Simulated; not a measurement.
# GeLaGa, PBEsol: a self-consistent calculation at fixed positions

Program: an electronic-structure code (development build), plane waves with its own PAW datasets. The cell is a known structure type with other elements put in, then strained and with its atoms displaced. It was generated, and needn't be a real material.

## Input

Lengths are in Å, energies in eV and positions fractional. Keys for the starting density, mixing and convergence are left out.

```yaml
crystal:
  lattice:
    - [0.027009, 3.345098, 3.382047]
    - [3.581979, -0.057841, 3.466897]
    - [3.504446, 3.352415, 0.019692]
  atoms:
    - { symbol: Ge, position: [0.508089, 0.510113, 0.471596] }
    - { symbol: La, position: [0.981461, 0.994293, 0.019861] }
    - { symbol: Ga, position: [0.253259, 0.227309, 0.268506] }
kpoints:
  mp_grid: { grid: [5, 5, 5], shift: [0.0, 0.5, 0.0] }
magnetization:
  spin_polarized: false
scf:
  occupations: { method: fermi_dirac }
  lower_state_search: "off"
hamiltonian:
  pseudopotentials: { kind: paw }
  xc: pbesol
basis:
  ecutwfc: 420
```

## Result

- Free energy: -14158.9517 eV per cell, -4719.6506 eV per atom (its zero depends on the PAW datasets)
- Energy extrapolated to zero smearing: -14158.9221 eV per cell
- Valence electrons: 38
- k-points at the start of the run: 63
- Spin: not polarised

Electrons near each atom are the smooth valence density's integral over a sphere (radii in Å: Ge 1.40, La 1.40, Ga 1.40). The spheres may overlap, only waves up to 11 Å⁻¹ are summed, and the values aren't ionic charges.

| Atom | Electrons |
|---|---|
| Ge 1 | 12.72 |
| La 2 | 8.21 |
| Ga 3 | 12.04 |

Long-wave Fourier components of the smooth valence density, as its integral over the cell times exp(-iG·r), in electrons:

| h k l | d, Å | Re | Im |
|---|---|---|---|
| 0 1 0 | 4.055 | -3.68 | -9.39 |
| 1 1 1 | 3.964 | -5.29 | 9.77 |
| 0 0 1 | 3.938 | -6.31 | -12.9 |
| 1 0 0 | 3.924 | -5.53 | -9.03 |
| 0 1 1 | 3.528 | 5.64 | 0.47 |
| 1 1 0 | 3.413 | 5.39 | -1.63 |
| 1 0 1 | 3.377 | 5.36 | 2.60 |
| 1 2 1 | 2.491 | 19.3 | 1.38 |
| 1 -1 0 | 2.457 | 19.1 | -0.99 |
| 0 1 -1 | 2.424 | 18.4 | 0.45 |
| 1 1 2 | 2.422 | 18.6 | 0.89 |
| 1 0 -1 | 2.417 | 18.5 | -0.55 |
| 2 1 1 | 2.378 | 18.5 | 0.34 |
| 0 2 1 | 2.143 | -7.03 | 6.66 |

This state isn't known to be the ground state.
